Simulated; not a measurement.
# S2Cd2Cl2, Hartree-Fock: a self-consistent calculation at fixed positions

Program: an electronic-structure code (development build), plane waves with its own PAW datasets. The cell is a known structure type with other elements put in, at an estimated volume. It was generated, and needn't be a real material.

## Input

Lengths are in Å, energies in eV and positions fractional. Keys for the starting density, mixing and convergence are left out.

```yaml
crystal:
  lattice:
    - [4.000608, 0.0, 0.0]
    - [0.0, 3.467194, 0.0]
    - [0.0, 0.0, 7.952008]
  atoms:
    - { symbol: S, position: [0.0, 0.5, 0.121] }
    - { symbol: S, position: [0.5, 0.0, 0.879] }
    - { symbol: Cd, position: [0.0, 0.0, 0.97] }
    - { symbol: Cd, position: [0.5, 0.5, 0.03] }
    - { symbol: Cl, position: [0.0, 0.0, 0.345] }
    - { symbol: Cl, position: [0.5, 0.5, 0.655] }
kpoints:
  mp_grid: { grid: [3, 3, 1], shift: [0, 0, 0] }
magnetization:
  spin_polarized: false
scf:
  occupations: { method: fermi_dirac }
hamiltonian:
  pseudopotentials: { kind: paw }
  xc: hf
basis:
  ecutwfc: 420
```

## Result

The hybrid ran on the mesh above. Its free energy and density were then corrected to a 5×5×3 mesh, by adding the change that a PBE run showed between the two meshes.

- Free energy: -20280.1415 eV per cell, -3380.0236 eV per atom (its zero depends on the PAW datasets)
- Valence electrons: 66
- k-points at the start of the run: 4
- Spin: not polarised

Electrons near each atom are the smooth valence density's integral over a sphere (radii in Å: S 1.32, Cd 1.40, Cl 1.28). The spheres may overlap, only waves up to 11 Å⁻¹ are summed, and the values aren't ionic charges.

| Atom | Electrons |
|---|---|
| S 1 | 6.52 |
| S 2 | 6.52 |
| Cd 3 | 20.23 |
| Cd 4 | 20.23 |
| Cl 5 | 6.20 |
| Cl 6 | 6.20 |

Long-wave Fourier components of the smooth valence density, as its integral over the cell times exp(-iG·r), in electrons:

| h k l | d, Å | Re | Im |
|---|---|---|---|
| 0 0 1 | 7.952 | 36.9 | 0.00 |
| 0 0 2 | 3.976 | 26.2 | 0.00 |
| 1 0 1 | 3.574 | 0.00 | -6.25 |
| 1 0 -1 | 3.574 | 0.00 | 6.25 |
| 0 1 1 | 3.178 | 0.00 | 2.91 |
| 0 1 -1 | 3.178 | 0.00 | -2.91 |
| 1 0 2 | 2.820 | 0.00 | 10.4 |
| 1 0 -2 | 2.820 | 0.00 | -10.4 |
| 0 0 3 | 2.651 | 24.1 | 0.00 |
| 1 1 0 | 2.620 | 25.8 | 0.00 |
| 1 -1 0 | 2.620 | 25.8 | 0.00 |
| 0 1 2 | 2.613 | 0.00 | 18.4 |
| 0 1 -2 | 2.613 | 0.00 | -18.4 |
| 1 1 1 | 2.489 | 17.5 | 0.00 |

This state isn't known to be the ground state.
